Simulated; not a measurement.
# F6BiPt, PBE: a self-consistent calculation at fixed positions

Program: an electronic-structure code (development build), plane waves with its own PAW datasets. The cell is a known structure type with other elements put in, then strained and with its atoms displaced. It was generated, and needn't be a real material.

## Input

Lengths are in Å, energies in eV and positions fractional. Keys for the starting density, mixing and convergence are left out.

```yaml
crystal:
  lattice:
    - [5.251868, -0.018734, -0.015156]
    - [-2.642158, 4.616326, -0.003349]
    - [-2.645777, 1.533003, 5.108979]
  atoms:
    - { symbol: F, position: [0.266848, 0.109135, 0.776223] }
    - { symbol: F, position: [0.92536, 0.380376, 0.782289] }
    - { symbol: F, position: [0.645773, 0.764499, 0.77522] }
    - { symbol: F, position: [0.777904, 0.954069, 0.199077] }
    - { symbol: F, position: [0.083219, 0.630011, 0.209315] }
    - { symbol: F, position: [0.386786, 0.27058, 0.216449] }
    - { symbol: Bi, position: [0.521947, 0.517475, 0.522762] }
    - { symbol: Pt, position: [0.013418, 0.021575, 0.005241] }
kpoints:
  mp_grid: { grid: [4, 4, 4], shift: [0.0, 0.0, 0.5] }
magnetization:
  spin_polarized: false
scf:
  occupations: { method: fermi_dirac, width: 0.0189 }
  lower_state_search: "off"
hamiltonian:
  pseudopotentials: { kind: paw }
  xc: pbe
basis:
  ecutwfc: 420
```

## Result

- Free energy: -29765.7609 eV per cell, -3720.7201 eV per atom (its zero depends on the PAW datasets)
- Energy extrapolated to zero smearing: -29765.7576 eV per cell
- Valence electrons: 75
- k-points at the start of the run: 32
- Spin: not polarised

Electrons near each atom are the smooth valence density's integral over a sphere (radii in Å: F 0.96, Bi 1.40, Pt 1.40). The spheres may overlap, only waves up to 11 Å⁻¹ are summed, and the values aren't ionic charges.

| Atom | Electrons |
|---|---|
| F 1 | 6.70 |
| F 2 | 6.75 |
| F 3 | 6.74 |
| F 4 | 6.76 |
| F 5 | 6.69 |
| F 6 | 6.72 |
| Bi 7 | 12.60 |
| Pt 8 | 17.51 |

Long-wave Fourier components of the smooth valence density, as its integral over the cell times exp(-iG·r), in electrons:

| h k l | d, Å | Re | Im |
|---|---|---|---|
| 0 0 1 | 5.105 | 11.9 | 1.43 |
| 0 1 0 | 4.417 | 4.90 | -2.58 |
| 1 -1 -1 | 4.388 | 4.96 | -0.07 |
| 1 0 0 | 4.352 | 6.14 | 0.78 |
| 0 1 1 | 3.939 | 24.6 | -4.56 |
| 1 -1 0 | 3.924 | 26.0 | 0.73 |
| 1 0 -1 | 3.923 | 26.3 | 0.55 |
| 0 1 -1 | 2.951 | 17.0 | -1.03 |
| 1 -1 -2 | 2.940 | 14.5 | 3.76 |
| 1 0 1 | 2.919 | 16.3 | -3.30 |
| 1 -2 -1 | 2.659 | -0.94 | 2.38 |
| 1 1 0 | 2.643 | 1.78 | -0.59 |
| 2 -1 -1 | 2.626 | 3.75 | 1.31 |
| 0 0 2 | 2.553 | -11.4 | -4.73 |

This state isn't known to be the ground state.
